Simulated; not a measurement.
# Cs4Sb2Ag2Cl12, r2SCAN: a self-consistent calculation at fixed positions

Program: an electronic-structure code (development build), plane waves with its own PAW datasets. The cell is a slab in vacuum. It was generated, and needn't be a real material.

## Input

Lengths are in Å, energies in eV and positions fractional. Keys for the starting density, mixing and convergence are left out.

```yaml
crystal:
  lattice:
    - [7.232777, 0.0, 0.0]
    - [-3.572558, 6.500833, 0.0]
    - [0.0, 0.0, 28.3653885]
  atoms:
    - { symbol: Cs, position: [0.495345, 0.550392, 0.41359852] }
    - { symbol: Cs, position: [0.788739, 0.22124, 0.62787981] }
    - { symbol: Cs, position: [0.842701, 0.239318, 0.29966098] }
    - { symbol: Cs, position: [0.16657, 0.910082, 0.52299617] }
    - { symbol: Sb, position: [0.109109, 0.885805, 0.35351767] }
    - { symbol: Sb, position: [0.479021, 0.591851, 0.56950212] }
    - { symbol: Ag, position: [0.8015, 0.223265, 0.46420423] }
    - { symbol: Ag, position: [0.125212, 0.875838, 0.70033902] }
    - { symbol: Cl, position: [0.983765, 0.101508, 0.41854007] }
    - { symbol: Cl, position: [0.320952, 0.755994, 0.63949126] }
    - { symbol: Cl, position: [0.446535, 0.052428, 0.41937695] }
    - { symbol: Cl, position: [0.78146, 0.719049, 0.63208454] }
    - { symbol: Cl, position: [0.304729, 0.713795, 0.30261107] }
    - { symbol: Cl, position: [0.617295, 0.382167, 0.52571325] }
    - { symbol: Cl, position: [0.751547, 0.685421, 0.30783321] }
    - { symbol: Cl, position: [0.139906, 0.377366, 0.52508769] }
    - { symbol: Cl, position: [0.291471, 0.218664, 0.30370476] }
    - { symbol: Cl, position: [0.631961, 0.883045, 0.5181113] }
    - { symbol: Cl, position: [0.985884, 0.595235, 0.41417651] }
    - { symbol: Cl, position: [0.273341, 0.222466, 0.63030231] }
kpoints:
  mp_grid: { grid: [3, 3, 1], shift: [0.5, 0.0, 0.0] }
magnetization:
  spin_polarized: false
scf:
  occupations: { method: fermi_dirac, width: 0.1339 }
  lower_state_search: "off"
hamiltonian:
  pseudopotentials: { kind: paw }
  xc: r2scan
efield:
  axis: 3
  dipole_correction: true
basis:
  ecutwfc: 500
```

## Result

- Free energy: -63978.9681 eV per cell, -3198.9484 eV per atom (its zero depends on the PAW datasets)
- Energy extrapolated to zero smearing: -63978.9221 eV per cell
- Valence electrons: 188
- k-points at the start of the run: 5
- Spin: not polarised

Electrons near each atom are the smooth valence density's integral over a sphere (radii in Å: Cs 1.40, Sb 1.40, Ag 1.40, Cl 1.28). The spheres may overlap, only waves up to 11 Å⁻¹ are summed, and the values aren't ionic charges.

| Atom | Electrons |
|---|---|
| Cs 1 | 6.68 |
| Cs 2 | 6.67 |
| Cs 3 | 6.67 |
| Cs 4 | 6.68 |
| Sb 5 | 12.74 |
| Sb 6 | 12.89 |
| Ag 7 | 18.02 |
| Ag 8 | 17.76 |
| Cl 9 | 6.29 |
| Cl 10 | 6.19 |
| Cl 11 | 6.23 |
| Cl 12 | 6.21 |
| Cl 13 | 6.15 |
| Cl 14 | 6.23 |
| Cl 15 | 6.18 |
| Cl 16 | 6.25 |
| Cl 17 | 6.20 |
| Cl 18 | 6.28 |
| Cl 19 | 6.25 |
| Cl 20 | 6.18 |

Long-wave Fourier components of the smooth valence density, as its integral over the cell times exp(-iG·r), in electrons:

| h k l | d, Å | Re | Im |
|---|---|---|---|
| 0 0 1 | 28.365 | -132 | -8.64 |
| 0 0 2 | 14.183 | 23.8 | 6.06 |
| 0 0 3 | 9.455 | 30.5 | 1.77 |
| 0 0 4 | 7.091 | -8.54 | -1.60 |
| 0 1 0 | 6.501 | 13.6 | 8.17 |
| 1 0 0 | 6.339 | 12.3 | -7.96 |
| 0 1 1 | 6.337 | -15.7 | 5.27 |
| 0 1 -1 | 6.337 | 8.36 | 0.82 |
| 1 -1 0 | 6.303 | -0.67 | -12.1 |
| 1 0 1 | 6.186 | 7.35 | -7.27 |
| 1 0 -1 | 6.186 | -10.3 | -0.03 |
| 1 -1 1 | 6.152 | 7.83 | 2.60 |
| 1 -1 -1 | 6.152 | -3.20 | -6.43 |
| 0 1 2 | 5.910 | -2.80 | -15.3 |

This state isn't known to be the ground state.
